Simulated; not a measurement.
# Ta, PBE: a self-consistent calculation at fixed positions

Program: an electronic-structure code (development build), plane waves with its own PAW datasets. The cell is a known structure type with other elements put in, then strained and with its atoms displaced. It was generated, and needn't be a real material.

## Input

Lengths are in Å, energies in eV and positions fractional. Keys for the starting density, mixing and convergence are left out.

```yaml
crystal:
  lattice:
    - [-1.757758, 1.773108, 1.747141]
    - [1.764405, -1.764606, 1.745286]
    - [1.729909, 1.736756, -1.738639]
  atoms:
    - { symbol: Ta, position: [0.893379, 0.804923, 0.878345] }
kpoints:
  mp_grid: { grid: [7, 7, 7], shift: [0.0, 0.5, 0.5] }
magnetization:
  spin_polarized: false
scf:
  occupations: { method: fermi_dirac, width: 0.0537 }
  lower_state_search: "off"
hamiltonian:
  pseudopotentials: { kind: paw }
  xc: pbe
basis:
  ecutwfc: 420
```

## Result

- Free energy: -9932.0024 eV per cell, -9932.0024 eV per atom (its zero depends on the PAW datasets)
- Energy extrapolated to zero smearing: -9931.9943 eV per cell
- Valence electrons: 13
- k-points at the start of the run: 172
- Spin: not polarised

Electrons near each atom are the smooth valence density's integral over a sphere (radii in Å: Ta 1.40). The spheres may overlap, only waves up to 11 Å⁻¹ are summed, and the values aren't ionic charges.

| Atom | Electrons |
|---|---|
| Ta 1 | 11.00 |

Long-wave Fourier components of the smooth valence density, as its integral over the cell times exp(-iG·r), in electrons:

| h k l | d, Å | Re | Im |
|---|---|---|---|
| 1 -1 0 | 2.496 | 4.28 | -2.66 |
| 1 0 0 | 2.482 | 3.91 | 3.10 |
| 0 1 0 | 2.475 | 1.68 | 4.68 |
| 0 1 -1 | 2.470 | 4.44 | 2.21 |
| 1 0 -1 | 2.465 | 4.92 | -0.47 |
| 0 0 1 | 2.457 | 3.54 | 3.40 |
| 1 -1 1 | 1.755 | 2.52 | 0.53 |
| 1 -1 -1 | 1.747 | 0.63 | -2.46 |
| 1 1 -1 | 1.746 | 1.08 | 2.30 |
| 2 -1 0 | 1.440 | 1.37 | 0.16 |
| 1 -2 1 | 1.437 | 0.72 | -1.16 |
| 1 -2 0 | 1.436 | -0.28 | -1.33 |
| 2 -1 -1 | 1.434 | 1.08 | -0.82 |
| 2 0 -1 | 1.431 | 1.12 | 0.73 |

This state isn't known to be the ground state.
